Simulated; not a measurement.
# InMo3H, a composed functional: a self-consistent calculation at fixed positions

Program: an electronic-structure code (development build), plane waves with its own PAW datasets. The cell is a known structure type with other elements put in, then strained and with its atoms displaced. It was generated, and needn't be a real material.

## Input

Lengths are in Å, energies in eV and positions fractional. Keys for the starting density, mixing and convergence are left out.

```yaml
crystal:
  lattice:
    - [4.306401, -0.036376, 0.037063]
    - [-0.036376, 4.201417, 0.018011]
    - [0.037063, 0.018011, 4.217994]
  atoms:
    - { symbol: In, position: [0.05357, 0.02858, 0.967483] }
    - { symbol: Mo, position: [0.510835, 0.504991, 0.909757] }
    - { symbol: Mo, position: [0.060391, 0.501258, 0.495879] }
    - { symbol: Mo, position: [0.549882, 0.009854, 0.500945] }
    - { symbol: H, position: [0.487096, 0.471201, 0.473822] }
kpoints:
  mp_grid: { grid: [4, 4, 4], shift: [0.5, 0.0, 0.5] }
magnetization:
  spin_polarized: false
scf:
  occupations: { method: fermi_dirac }
  lower_state_search: "off"
hamiltonian:
  pseudopotentials: { kind: paw }
  xc: { exchange: r2scan, correlation: pbesol }
basis:
  ecutwfc: 500
```

## Result

- Free energy: -20559.2062 eV per cell, -4111.8412 eV per atom (its zero depends on the PAW datasets)
- Energy extrapolated to zero smearing: -20559.1481 eV per cell
- Valence electrons: 56
- k-points at the start of the run: 32
- Spin: not polarised

Electrons near each atom are the smooth valence density's integral over a sphere (radii in Å: In 1.40, Mo 1.40, H 0.66). The spheres may overlap, only waves up to 11 Å⁻¹ are summed, and the values aren't ionic charges.

| Atom | Electrons |
|---|---|
| In 1 | 11.71 |
| Mo 2 | 12.69 |
| Mo 3 | 12.63 |
| Mo 4 | 12.59 |
| H 5 | 0.75 |

Long-wave Fourier components of the smooth valence density, as its integral over the cell times exp(-iG·r), in electrons:

| h k l | d, Å | Re | Im |
|---|---|---|---|
| 1 0 0 | 4.305 | -2.08 | -3.27 |
| 0 0 1 | 4.217 | -3.12 | 7.19 |
| 0 1 0 | 4.201 | -1.46 | -2.11 |
| 1 0 1 | 3.039 | 1.46 | -4.43 |
| 1 -1 0 | 3.033 | 1.21 | 3.28 |
| 0 1 1 | 2.989 | 1.60 | -2.93 |
| 1 0 -1 | 2.987 | 1.26 | 1.41 |
| 1 1 0 | 2.981 | 0.61 | 1.45 |
| 0 1 -1 | 2.963 | 1.34 | 1.75 |
| 1 -1 1 | 2.469 | 22.4 | -0.29 |
| 1 1 1 | 2.456 | 21.9 | -3.80 |
| 1 -1 -1 | 2.455 | 21.6 | -9.23 |
| 1 1 -1 | 2.414 | 19.4 | -12.1 |
| 2 0 0 | 2.153 | 16.9 | -10.1 |

This state isn't known to be the ground state.
